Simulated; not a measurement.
# PdHf, ωPBEh: a self-consistent calculation at fixed positions

Program: an electronic-structure code (development build), plane waves with its own PAW datasets. The system is an isolated atom, molecule or cluster in a periodic box.

## Input

Lengths are in Å, energies in eV and positions fractional. Keys for the starting density, mixing and convergence are left out.

```yaml
crystal:
  lattice:
    - [10.312828, 0.0, 0.0]
    - [0.0, 11.6174, 0.0]
    - [0.0, 0.0, 12.102023]
  atoms:
    - { symbol: Pd, position: [0.469892844, 0.584961821, 0.388807714], spin: 2.0 }
    - { symbol: Hf, position: [0.530107156, 0.415038179, 0.611192286], spin: 2.0 }
kpoints:
  mp_grid: { grid: [1, 1, 1], shift: [0, 0, 0] }
magnetization:
  spin_polarized: true
scf:
  occupations: { method: fermi_dirac }
hamiltonian:
  pseudopotentials: { kind: paw }
  xc: wpbeh
basis:
  ecutwfc: 420
```

## Result

- Free energy: -22676.8957 eV per cell, -11338.4479 eV per atom (its zero depends on the PAW datasets)
- Valence electrons: 44
- k-points at the start of the run: 1
- Spin: collinear
- Total spin moment of the cell: about 2.0 μB

Electrons near each atom are the smooth valence density's integral over a sphere (radii in Å: Pd 1.40, Hf 1.40). The spheres may overlap, only waves up to 11 Å⁻¹ are summed, and the values aren't ionic charges. The spin moments are the program's own, from other spheres that don't overlap.

| Atom | Electrons | Spin moment, μB |
|---|---|---|
| Pd 1 | 17.03 | 0.07 |
| Hf 2 | 23.62 | 1.36 |

Long-wave Fourier components of the smooth valence density, as its integral over the cell times exp(-iG·r), in electrons:

| h k l | d, Å | Re | Im |
|---|---|---|---|
| 0 0 1 | 12.102 | -32.7 | 4.79 |
| 0 1 0 | 11.617 | -36.6 | -3.78 |
| 1 0 0 | 10.313 | -41.4 | 1.38 |
| 0 1 1 | 8.381 | 40.7 | -1.18 |
| 0 1 -1 | 8.381 | 13.9 | 6.74 |
| 1 0 1 | 7.849 | 25.9 | -5.50 |
| 1 0 -1 | 7.849 | 35.7 | 3.46 |
| 1 1 0 | 7.712 | 38.4 | 2.39 |
| 1 -1 0 | 7.712 | 30.7 | -4.68 |
| 1 1 1 | 6.504 | -37.2 | 2.38 |
| 1 1 -1 | 6.504 | -20.1 | -5.93 |
| 1 -1 1 | 6.504 | -6.08 | 6.77 |
| 1 -1 -1 | 6.504 | -39.6 | 0.17 |
| 0 0 2 | 6.051 | 6.92 | -6.65 |

This state isn't known to be the ground state.
